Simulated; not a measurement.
# Gd6N2In2, r2SCAN: a self-consistent calculation at fixed positions

Program: an electronic-structure code (development build), plane waves with its own PAW datasets. The cell is strained, with displaced atoms. It was generated, and needn't be a real material.

## Input

Lengths are in Å, energies in eV and positions fractional. Keys for the starting density, mixing and convergence are left out.

```yaml
crystal:
  lattice:
    - [4.999084, -0.131335, -4.882287]
    - [-0.013878, 4.887838, 0.117458]
    - [5.094104, 0.10358, 4.977308]
  atoms:
    - { symbol: Gd, position: [0.24106, 0.537543, 0.247309] }
    - { symbol: Gd, position: [0.718443, 0.466466, 0.723096] }
    - { symbol: Gd, position: [0.275161, 0.514222, 0.741401] }
    - { symbol: Gd, position: [0.753278, 0.541707, 0.278467] }
    - { symbol: Gd, position: [0.993322, 0.008314, 0.50733] }
    - { symbol: Gd, position: [0.503338, 0.003912, 0.972381] }
    - { symbol: "N", position: [0.973568, 0.510817, 0.472993] }
    - { symbol: "N", position: [0.496953, 0.534744, 0.00079] }
    - { symbol: In, position: [0.993833, 0.029359, 0.994402] }
    - { symbol: In, position: [0.504079, 0.964497, 0.508659] }
kpoints:
  mp_grid: { grid: [3, 4, 3], shift: [0.5, 0.0, 0.5] }
magnetization:
  spin_polarized: false
scf:
  occupations: { method: fermi_dirac }
  lower_state_search: standard
hamiltonian:
  pseudopotentials: { kind: paw }
  xc: r2scan
basis:
  ecutwfc: 500
```

## Result

- Free energy: -68031.7778 eV per cell, -6803.1778 eV per atom (its zero depends on the PAW datasets)
- Energy extrapolated to zero smearing: -68031.3297 eV per cell
- Valence electrons: 144
- k-points at the start of the run: 19
- Spin: not polarised

Electrons near each atom are the smooth valence density's integral over a sphere (radii in Å: Gd 1.40, N 1.02, In 1.40). The spheres may overlap, only waves up to 11 Å⁻¹ are summed, and the values aren't ionic charges.

| Atom | Electrons |
|---|---|
| Gd 1 | 15.85 |
| Gd 2 | 15.93 |
| Gd 3 | 15.89 |
| Gd 4 | 16.01 |
| Gd 5 | 15.88 |
| Gd 6 | 15.91 |
| N 7 | 4.93 |
| N 8 | 4.82 |
| In 9 | 11.49 |
| In 10 | 11.62 |

Long-wave Fourier components of the smooth valence density, as its integral over the cell times exp(-iG·r), in electrons:

| h k l | d, Å | Re | Im |
|---|---|---|---|
| 0 0 1 | 7.118 | -6.28 | 3.73 |
| 1 0 0 | 6.982 | -4.54 | 2.39 |
| 1 0 1 | 5.046 | -15.6 | -14.4 |
| 1 0 -1 | 4.925 | -15.7 | 3.50 |
| 0 1 0 | 4.884 | -15.5 | 5.91 |
| 0 1 1 | 4.085 | 12.8 | 0.94 |
| 1 -1 0 | 4.076 | 0.09 | 5.45 |
| 0 1 -1 | 3.971 | -3.16 | -6.89 |
| 1 1 0 | 3.932 | 6.97 | -3.07 |
| 0 0 2 | 3.559 | 1.92 | 2.51 |
| 1 -1 -1 | 3.554 | 0.89 | 3.83 |
| 1 -1 1 | 3.520 | -0.18 | 4.36 |
| 1 1 1 | 3.498 | 0.61 | 11.8 |
| 2 0 0 | 3.491 | 2.73 | 0.48 |

This state isn't known to be the ground state.
